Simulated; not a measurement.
# Sn5Rh3Pb, r2SCAN0: a self-consistent calculation at fixed positions

Program: an electronic-structure code (development build), plane waves with its own PAW datasets. The cell is a crystal's, with a point defect. It was generated, and needn't be a real material.

## Input

Lengths are in Å, energies in eV and positions fractional. Keys for the starting density, mixing and convergence are left out.

```yaml
crystal:
  lattice:
    - [3.853531, 6.748658, -0.081449]
    - [-4.009617, 6.838774, -0.101848]
    - [0.009987, -0.051811, 3.69865]
  atoms:
    - { symbol: Sn, position: [0.729397, 0.259036, 0.513629] }
    - { symbol: Sn, position: [0.277536, 0.981601, 0.521437] }
    - { symbol: Sn, position: [0.996038, 0.749094, 0.484769] }
    - { symbol: Rh, position: [0.346755, 0.318161, 0.475542] }
    - { symbol: Rh, position: [0.638122, 0.671879, 0.477098] }
    - { symbol: Sn, position: [0.403336, 0.595171, 0.001461] }
    - { symbol: Sn, position: [0.589471, 0.003386, 0.992536] }
    - { symbol: Pb, position: [0.99964, 0.405139, 0.01693] }
    - { symbol: Rh, position: [0.030912, 0.967385, 0.979073] }
kpoints:
  mp_grid: { grid: [2, 2, 3], shift: [0, 0, 0] }
magnetization:
  spin_polarized: false
scf:
  occupations: { method: fermi_dirac }
hamiltonian:
  pseudopotentials: { kind: paw }
  xc: r2scan0
basis:
  ecutwfc: 500
```

## Result

The hybrid ran on the mesh above. Its free energy and density were then corrected to a 3×3×5 mesh, by adding the change that an r2SCAN run showed between the two meshes.

- Free energy: -61353.1768 eV per cell, -6817.0196 eV per atom (its zero depends on the PAW datasets)
- Valence electrons: 135
- k-points at the start of the run: 8
- Spin: not polarised

Electrons near each atom are the smooth valence density's integral over a sphere (radii in Å: Sn 1.40, Rh 1.40, Pb 1.40). The spheres may overlap, only waves up to 11 Å⁻¹ are summed, and the values aren't ionic charges.

| Atom | Electrons |
|---|---|
| Sn 1 | 12.15 |
| Sn 2 | 12.28 |
| Sn 3 | 12.23 |
| Rh 4 | 16.18 |
| Rh 5 | 16.21 |
| Sn 6 | 12.13 |
| Sn 7 | 12.12 |
| Pb 8 | 11.96 |
| Rh 9 | 16.40 |

Long-wave Fourier components of the smooth valence density, as its integral over the cell times exp(-iG·r), in electrons:

| h k l | d, Å | Re | Im |
|---|---|---|---|
| 0 1 0 | 6.872 | 5.01 | 4.03 |
| 1 1 0 | 6.790 | 5.12 | 0.06 |
| 1 0 0 | 6.737 | -3.49 | -3.96 |
| 1 2 0 | 3.962 | 16.4 | 5.41 |
| 1 -1 0 | 3.931 | 12.3 | -6.24 |
| 2 1 0 | 3.885 | 14.0 | 2.61 |
| 0 0 1 | 3.698 | -12.7 | -1.49 |
| 0 2 0 | 3.436 | 2.66 | 5.98 |
| 2 2 0 | 3.395 | 3.99 | -0.54 |
| 2 0 0 | 3.369 | 12.2 | -3.53 |
| 1 1 -1 | 3.285 | 7.13 | -3.48 |
| 0 1 -1 | 3.281 | 7.51 | -3.52 |
| 1 0 -1 | 3.255 | 12.3 | -3.52 |
| 0 1 1 | 3.232 | 8.56 | 7.11 |

This state isn't known to be the ground state.
